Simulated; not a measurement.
# Y2C2I2, PBE: a self-consistent calculation at fixed positions

Program: an electronic-structure code (development build), plane waves with its own PAW datasets. The cell is strained, with displaced atoms. It was generated, and needn't be a real material.

## Input

Lengths are in Å, energies in eV and positions fractional. Keys for the starting density, mixing and convergence are left out.

```yaml
crystal:
  lattice:
    - [0.046869, 3.766814, 0.001159]
    - [3.552017, -1.83992, 0.028081]
    - [0.456468, 0.003446, -10.063648]
  atoms:
    - { symbol: "Y", position: [0.161177, 0.294179, 0.86373] }
    - { symbol: "Y", position: [0.84508, 0.714017, 0.131063] }
    - { symbol: C, position: [0.42423, 0.859707, 0.968398] }
    - { symbol: C, position: [0.572096, 0.155318, 0.030936] }
    - { symbol: I, position: [0.166029, 0.35547, 0.328797] }
    - { symbol: I, position: [0.825248, 0.657643, 0.66679] }
kpoints:
  mp_grid: { grid: [5, 5, 2], shift: [0.5, 0.0, 0.0] }
magnetization:
  spin_polarized: false
scf:
  occupations: { method: gaussian, width: 0.2943 }
  lower_state_search: "off"
hamiltonian:
  pseudopotentials: { kind: paw }
  xc: pbe
basis:
  ecutwfc: 420
```

## Result

- Free energy: -23229.8147 eV per cell, -3871.6358 eV per atom (its zero depends on the PAW datasets)
- Energy extrapolated to zero smearing: -23229.7756 eV per cell
- Valence electrons: 64
- k-points at the start of the run: 26
- Spin: not polarised

Electrons near each atom are the smooth valence density's integral over a sphere (radii in Å: Y 1.40, C 1.06, I 1.40). The spheres may overlap, only waves up to 11 Å⁻¹ are summed, and the values aren't ionic charges.

| Atom | Electrons |
|---|---|
| Y 1 | 9.03 |
| Y 2 | 9.06 |
| C 3 | 4.44 |
| C 4 | 4.45 |
| I 5 | 15.20 |
| I 6 | 15.20 |

Long-wave Fourier components of the smooth valence density, as its integral over the cell times exp(-iG·r), in electrons:

| h k l | d, Å | Re | Im |
|---|---|---|---|
| 0 0 1 | 10.067 | 5.31 | 0.01 |
| 0 0 2 | 5.034 | -10.0 | -0.43 |
| 0 1 0 | 3.572 | -13.5 | 0.49 |
| 0 1 1 | 3.407 | -0.87 | 0.11 |
| 1 0 0 | 3.366 | 12.4 | 0.11 |
| 0 0 3 | 3.356 | 17.0 | 0.47 |
| 0 1 -1 | 3.328 | 15.3 | -0.95 |
| 1 -1 0 | 3.298 | 12.7 | 0.42 |
| 1 0 1 | 3.209 | -14.2 | -0.98 |
| 1 0 -1 | 3.176 | 3.48 | 0.22 |
| 1 -1 -1 | 3.151 | -13.8 | -1.50 |
| 1 -1 1 | 3.118 | 6.13 | 0.67 |
| 0 1 2 | 2.966 | 31.1 | -0.24 |
| 0 1 -2 | 2.863 | -12.8 | 0.85 |

This state isn't known to be the ground state.
